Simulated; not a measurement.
# Sr2Cl4Se8, PBE: a self-consistent calculation at fixed positions

Program: an electronic-structure code (development build), plane waves with its own PAW datasets. The cell is a known structure type with other elements put in, at an estimated volume. It was generated, and needn't be a real material.

## Input

Lengths are in Å, energies in eV and positions fractional. Keys for the starting density, mixing and convergence are left out.

```yaml
crystal:
  lattice:
    - [6.923826, 0.0, 0.0]
    - [3.461913, -7.382392, 0.0]
    - [0.0, 0.0, -6.922437]
  atoms:
    - { symbol: Sr, position: [0.25, 0.5, 0.75] }
    - { symbol: Sr, position: [0.75, 0.5, 0.25] }
    - { symbol: Cl, position: [0.5746, 0.8508, 0.75] }
    - { symbol: Cl, position: [0.9254, 0.1492, 0.75] }
    - { symbol: Cl, position: [0.4254, 0.1492, 0.25] }
    - { symbol: Cl, position: [0.0746, 0.8508, 0.25] }
    - { symbol: Se, position: [0.489, 0.7106, 0.8995] }
    - { symbol: Se, position: [0.011, 0.2894, 0.8995] }
    - { symbol: Se, position: [0.6996, 0.2894, 0.6005] }
    - { symbol: Se, position: [0.8004, 0.7106, 0.6005] }
    - { symbol: Se, position: [0.511, 0.2894, 0.1005] }
    - { symbol: Se, position: [0.989, 0.7106, 0.1005] }
    - { symbol: Se, position: [0.3004, 0.7106, 0.3995] }
    - { symbol: Se, position: [0.1996, 0.2894, 0.3995] }
kpoints:
  mp_grid: { grid: [3, 3, 3], shift: [0.0, 0.0, 0.0] }
magnetization:
  spin_polarized: false
scf:
  occupations: { method: fermi_dirac }
  lower_state_search: "off"
hamiltonian:
  pseudopotentials: { kind: paw }
  xc: pbe
basis:
  ecutwfc: 420
```

## Result

- Free energy: -55143.6404 eV per cell, -3938.8315 eV per atom (its zero depends on the PAW datasets)
- Energy extrapolated to zero smearing: -55143.6397 eV per cell
- Valence electrons: 176
- k-points at the start of the run: 8
- Spin: not polarised

Electrons near each atom are the smooth valence density's integral over a sphere (radii in Å: Sr 1.40, Cl 1.28, Se 1.40). The spheres may overlap, only waves up to 11 Å⁻¹ are summed, and the values aren't ionic charges.

| Atom | Electrons |
|---|---|
| Sr 1 | 8.16 |
| Sr 2 | 8.16 |
| Cl 3 | 7.35 |
| Cl 4 | 7.35 |
| Cl 5 | 7.35 |
| Cl 6 | 7.35 |
| Se 7 | 15.80 |
| Se 8 | 15.80 |
| Se 9 | 15.80 |
| Se 10 | 15.80 |
| Se 11 | 15.80 |
| Se 12 | 15.80 |
| Se 13 | 15.80 |
| Se 14 | 15.80 |

Long-wave Fourier components of the smooth valence density, as its integral over the cell times exp(-iG·r), in electrons:

| h k l | d, Å | Re | Im |
|---|---|---|---|
| 0 1 0 | 7.382 | -31.5 | 0.00 |
| 1 0 1 | 4.647 | -23.3 | 0.00 |
| 1 0 -1 | 4.647 | 23.3 | 0.00 |
| 1 1 1 | 4.647 | 23.3 | 0.00 |
| 1 1 -1 | 4.647 | -23.3 | 0.00 |
| 0 2 0 | 3.691 | -79.8 | 0.00 |
| 1 2 1 | 3.471 | 38.9 | 0.00 |
| 1 2 -1 | 3.471 | -38.9 | 0.00 |
| 1 -1 1 | 3.471 | -38.9 | 0.00 |
| 1 -1 -1 | 3.471 | 38.9 | 0.00 |
| 2 1 0 | 3.462 | -8.88 | 0.00 |
| 0 0 2 | 3.461 | 1.89 | 0.00 |
| 2 0 0 | 3.134 | 6.54 | 0.00 |
| 2 2 0 | 3.134 | 6.54 | 0.00 |

This state isn't known to be the ground state.
